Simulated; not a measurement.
# GdO, PBE0: a self-consistent calculation at fixed positions

Program: an electronic-structure code (development build), plane waves with its own PAW datasets. The cell is strained, with displaced atoms. It was generated, and needn't be a real material.

## Input

Lengths are in Å, energies in eV and positions fractional. Keys for the starting density, mixing and convergence are left out.

```yaml
crystal:
  lattice:
    - [-0.003545, 2.672252, 2.65716]
    - [2.665935, -0.006603, 2.660218]
    - [2.657767, 2.667142, 0.001565]
  atoms:
    - { symbol: Gd, position: [0.001587, 0.012784, 0.976944], spin: 7.0 }
    - { symbol: O, position: [0.203017, 0.278235, 0.277779], spin: 0.0 }
kpoints:
  mp_grid: { grid: [6, 6, 6], shift: [0, 0, 0] }
magnetization:
  spin_polarized: true
scf:
  occupations: { method: fermi_dirac, width: 0.0178 }
hamiltonian:
  pseudopotentials: { kind: paw }
  xc: pbe0
basis:
  ecutwfc: 420
```

## Result

- Free energy: -9903.4267 eV per cell, -4951.7134 eV per atom (its zero depends on the PAW datasets)
- Energy extrapolated to zero smearing: -9903.4267 eV per cell
- Valence electrons: 24
- k-points at the start of the run: 112
- Spin: collinear
- Total spin moment of the cell: about 7.9 μB

Electrons near each atom are the smooth valence density's integral over a sphere (radii in Å: Gd 1.40, O 0.95). The spheres may overlap, only waves up to 11 Å⁻¹ are summed, and the values aren't ionic charges. The spin moments are the program's own, from other spheres that don't overlap.

| Atom | Electrons | Spin moment, μB |
|---|---|---|
| Gd 1 | 15.78 | 6.92 |
| O 2 | 5.75 | 0.01 |

Long-wave Fourier components of the smooth valence density, as its integral over the cell times exp(-iG·r), in electrons:

| h k l | d, Å | Re | Im |
|---|---|---|---|
| 0 1 0 | 3.084 | 9.83 | -5.38 |
| 1 0 0 | 3.079 | 12.0 | -4.46 |
| 1 1 1 | 3.074 | 10.9 | 5.14 |
| 0 0 1 | 3.071 | 9.72 | -3.00 |
| 1 0 1 | 2.673 | 5.03 | 0.74 |
| 0 1 1 | 2.664 | 5.32 | 2.09 |
| 1 1 0 | 2.658 | 5.05 | -1.35 |
| 1 -1 0 | 1.891 | 8.46 | 1.70 |
| 0 1 -1 | 1.885 | 8.55 | -1.32 |
| 2 1 1 | 1.884 | 8.66 | 0.93 |
| 1 2 1 | 1.883 | 8.63 | -0.80 |
| 1 1 2 | 1.883 | 8.50 | 0.52 |
| 1 0 -1 | 1.880 | 8.31 | 0.36 |
| 1 -1 1 | 1.613 | 4.81 | -1.04 |

A later search on this cell and these settings reached a lower state, so the state above isn't the ground state.
